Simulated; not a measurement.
# La6Sn17Li10Au5, r2SCAN: a self-consistent calculation at fixed positions

Program: an electronic-structure code (development build), plane waves with its own PAW datasets. The cell is a stack of two films. It was generated, and needn't be a real material.

## Input

Lengths are in Å, energies in eV and positions fractional. Keys for the starting density, mixing and convergence are left out.

```yaml
crystal:
  lattice:
    - [4.778154, 0.016539, 0.010865]
    - [2.403401, 4.199777, 0.033125]
    - [0.100023, 0.29438, 44.643282]
  atoms:
    - { symbol: La, position: [0.673377, 0.962009, 0.048946] }
    - { symbol: La, position: [0.012406, 0.285528, 0.147398] }
    - { symbol: La, position: [0.347414, 0.628311, 0.244819] }
    - { symbol: La, position: [0.691022, 0.959107, 0.341716] }
    - { symbol: La, position: [0.995998, 0.319932, 0.439675] }
    - { symbol: La, position: [0.339016, 0.638144, 0.536182] }
    - { symbol: Sn, position: [0.99764, 0.303989, 0.073443] }
    - { symbol: Sn, position: [0.337706, 0.625506, 0.171265] }
    - { symbol: Sn, position: [0.67707, 0.964906, 0.267054] }
    - { symbol: Sn, position: [0.999082, 0.292358, 0.367082] }
    - { symbol: Sn, position: [0.343227, 0.634441, 0.465122] }
    - { symbol: Sn, position: [0.670004, 0.972854, 0.562] }
    - { symbol: Sn, position: [0.335302, 0.634025, 0.024135] }
    - { symbol: Sn, position: [0.658964, 0.983799, 0.12212] }
    - { symbol: Sn, position: [0.995619, 0.292053, 0.219707] }
    - { symbol: Sn, position: [0.334322, 0.63697, 0.317347] }
    - { symbol: Sn, position: [0.662684, 0.970732, 0.415067] }
    - { symbol: Sn, position: [0.003738, 0.31237, 0.51212] }
    - { symbol: Sn, position: [0.25471, 0.459415, 0.618389] }
    - { symbol: Sn, position: [0.590634, 0.786703, 0.699572] }
    - { symbol: Sn, position: [0.917393, 0.117312, 0.779318] }
    - { symbol: Sn, position: [0.246888, 0.452101, 0.859335] }
    - { symbol: Sn, position: [0.589318, 0.781399, 0.939375] }
    - { symbol: Li, position: [0.921614, 0.105147, 0.66048] }
    - { symbol: Li, position: [0.271319, 0.430096, 0.739093] }
    - { symbol: Li, position: [0.581893, 0.779212, 0.818954] }
    - { symbol: Li, position: [0.926255, 0.104792, 0.901372] }
    - { symbol: Li, position: [0.24473, 0.45506, 0.980749] }
    - { symbol: Li, position: [0.589522, 0.784941, 0.639295] }
    - { symbol: Li, position: [0.910635, 0.116458, 0.719625] }
    - { symbol: Li, position: [0.25044, 0.448483, 0.800148] }
    - { symbol: Li, position: [0.584494, 0.786796, 0.879325] }
    - { symbol: Li, position: [0.931749, 0.105295, 0.960871] }
    - { symbol: Au, position: [0.922134, 0.099138, 0.599142] }
    - { symbol: Au, position: [0.245962, 0.448116, 0.679564] }
    - { symbol: Au, position: [0.590577, 0.790128, 0.758775] }
    - { symbol: Au, position: [0.928226, 0.094711, 0.84005] }
    - { symbol: Au, position: [0.240944, 0.451857, 0.918959] }
kpoints:
  mp_grid: { grid: [4, 4, 1], shift: [0.0, 0.0, 0.0] }
magnetization:
  spin_polarized: false
scf:
  occupations: { method: fermi_dirac, width: 0.0174 }
  lower_state_search: "off"
hamiltonian:
  pseudopotentials: { kind: paw }
  xc: r2scan
basis:
  ecutwfc: 500
```

## Result

- Free energy: -208121.1885 eV per cell, -5476.8734 eV per atom (its zero depends on the PAW datasets)
- Energy extrapolated to zero smearing: -208121.1799 eV per cell
- Valence electrons: 429
- k-points at the start of the run: 10
- Spin: not polarised

Electrons near each atom are the smooth valence density's integral over a sphere (radii in Å: La 1.40, Sn 1.40, Li 1.40, Au 1.40). The spheres may overlap, only waves up to 11 Å⁻¹ are summed, and the values aren't ionic charges.

| Atom | Electrons |
|---|---|
| La 1 | 8.42 |
| La 2 | 8.44 |
| La 3 | 8.45 |
| La 4 | 8.43 |
| La 5 | 8.44 |
| La 6 | 8.43 |
| Sn 7 | 12.31 |
| Sn 8 | 12.35 |
| Sn 9 | 12.37 |
| Sn 10 | 12.34 |
| Sn 11 | 12.35 |
| Sn 12 | 12.59 |
| Sn 13 | 12.45 |
| Sn 14 | 12.35 |
| Sn 15 | 12.34 |
| Sn 16 | 12.35 |
| Sn 17 | 12.35 |
| Sn 18 | 12.36 |
| Sn 19 | 12.24 |
| Sn 20 | 12.31 |
| Sn 21 | 12.29 |
| Sn 22 | 12.30 |
| Sn 23 | 12.23 |
| Li 24 | 2.65 |
| Li 25 | 2.67 |
| Li 26 | 2.65 |
| Li 27 | 2.66 |
| Li 28 | 2.84 |
| Li 29 | 2.62 |
| Li 30 | 2.67 |
| Li 31 | 2.66 |
| Li 32 | 2.67 |
| Li 33 | 2.51 |
| Au 34 | 18.05 |
| Au 35 | 17.88 |
| Au 36 | 17.90 |
| Au 37 | 17.88 |
| Au 38 | 17.88 |

Long-wave Fourier components of the smooth valence density, as its integral over the cell times exp(-iG·r), in electrons:

| h k l | d, Å | Re | Im |
|---|---|---|---|
| 0 0 1 | 44.640 | -10.5 | 27.5 |
| 0 0 2 | 22.320 | -15.1 | -3.58 |
| 0 0 3 | 14.880 | -9.33 | 7.39 |
| 0 0 4 | 11.160 | -16.4 | -4.34 |
| 0 0 5 | 8.928 | -6.33 | -1.58 |
| 0 0 6 | 7.440 | -19.8 | -6.81 |
| 0 0 7 | 6.377 | -4.74 | -12.0 |
| 0 0 8 | 5.580 | -16.4 | -2.66 |
| 0 0 9 | 4.960 | -8.99 | -29.9 |
| 0 0 10 | 4.464 | -36.9 | -16.9 |
| 0 1 0 | 4.191 | -6.17 | -6.33 |
| 0 1 1 | 4.178 | -9.50 | 6.46 |
| 0 1 -1 | 4.168 | -8.00 | 6.21 |
| 1 1 0 | 4.163 | 2.28 | 16.3 |

This state isn't known to be the ground state.
